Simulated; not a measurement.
# S2Ir2Tl, PBE with spin-orbit coupling: a self-consistent calculation at fixed positions

Program: an electronic-structure code (development build), plane waves with its own PAW datasets. The cell is a crystal's, with a point defect. It was generated, and needn't be a real material.

## Input

Lengths are in Å, energies in eV and positions fractional. Keys for the starting density, mixing and convergence are left out.

```yaml
crystal:
  lattice:
    - [0.114327, 3.77902, 0.075171]
    - [3.846215, 0.114327, -0.00791]
    - [1.993969, 1.816505, -6.62154]
  atoms:
    - { symbol: S, position: [0.381903, 0.344622, 0.324538] }
    - { symbol: Ir, position: [0.65219, 0.661418, 0.693005], spin: 1, spin_axis: [0.27888, 0.25406, -0.92611] }
    - { symbol: Tl, position: [0.994843, 0.961322, 0.024016] }
    - { symbol: S, position: [0.739404, 0.234202, 0.474694] }
    - { symbol: Ir, position: [0.289456, 0.683013, 0.486909], spin: 1, spin_axis: [0.27888, 0.25406, -0.92611] }
kpoints:
  mp_grid: { grid: [5, 5, 3], shift: [0.5, 0.0, 0.0] }
magnetization:
  noncollinear: true
  spin_orbit: true
scf:
  occupations: { method: fermi_dirac, width: 0.0903 }
hamiltonian:
  pseudopotentials: { kind: paw_fr }
  xc: pbe
basis:
  ecutwfc: 420
```

## Result

- Free energy: -37211.0664 eV per cell, -7442.2133 eV per atom (its zero depends on the PAW datasets)
- Energy extrapolated to zero smearing: -37211.0071 eV per cell
- Valence electrons: 59
- k-points at the start of the run: 75
- Spin: spinor wavefunctions, with every site's spin moment under 0.01 μB

Electrons near each atom are the smooth valence density's integral over a sphere (radii in Å: S 1.32, Ir 1.40, Tl 1.40). The spheres may overlap, only waves up to 11 Å⁻¹ are summed, and the values aren't ionic charges.

| Atom | Electrons |
|---|---|
| S 1 | 6.57 |
| Ir 2 | 16.29 |
| Tl 3 | 11.19 |
| S 4 | 6.15 |
| Ir 5 | 16.98 |

Long-wave Fourier components of the smooth valence density, as its integral over the cell times exp(-iG·r), in electrons:

| h k l | d, Å | Re | Im |
|---|---|---|---|
| 0 0 1 | 6.651 | -16.4 | 5.97 |
| 0 1 1 | 3.696 | 4.31 | -12.7 |
| 0 1 0 | 3.684 | -4.48 | 16.6 |
| 1 0 0 | 3.667 | -4.07 | -0.46 |
| 1 0 1 | 3.591 | 3.38 | 0.88 |
| 0 0 2 | 3.326 | 10.9 | -4.34 |
| 1 0 -1 | 2.931 | 21.2 | 9.49 |
| 0 1 2 | 2.912 | 13.8 | 2.72 |
| 0 1 -1 | 2.895 | 21.3 | -2.58 |
| 1 0 2 | 2.818 | 15.9 | -11.5 |
| 1 1 1 | 2.776 | 6.57 | -3.40 |
| 1 -1 0 | 2.614 | 7.49 | 4.29 |
| 1 1 0 | 2.585 | 12.1 | -2.51 |
| 1 1 2 | 2.539 | 11.1 | 10.1 |

This state isn't known to be the ground state.
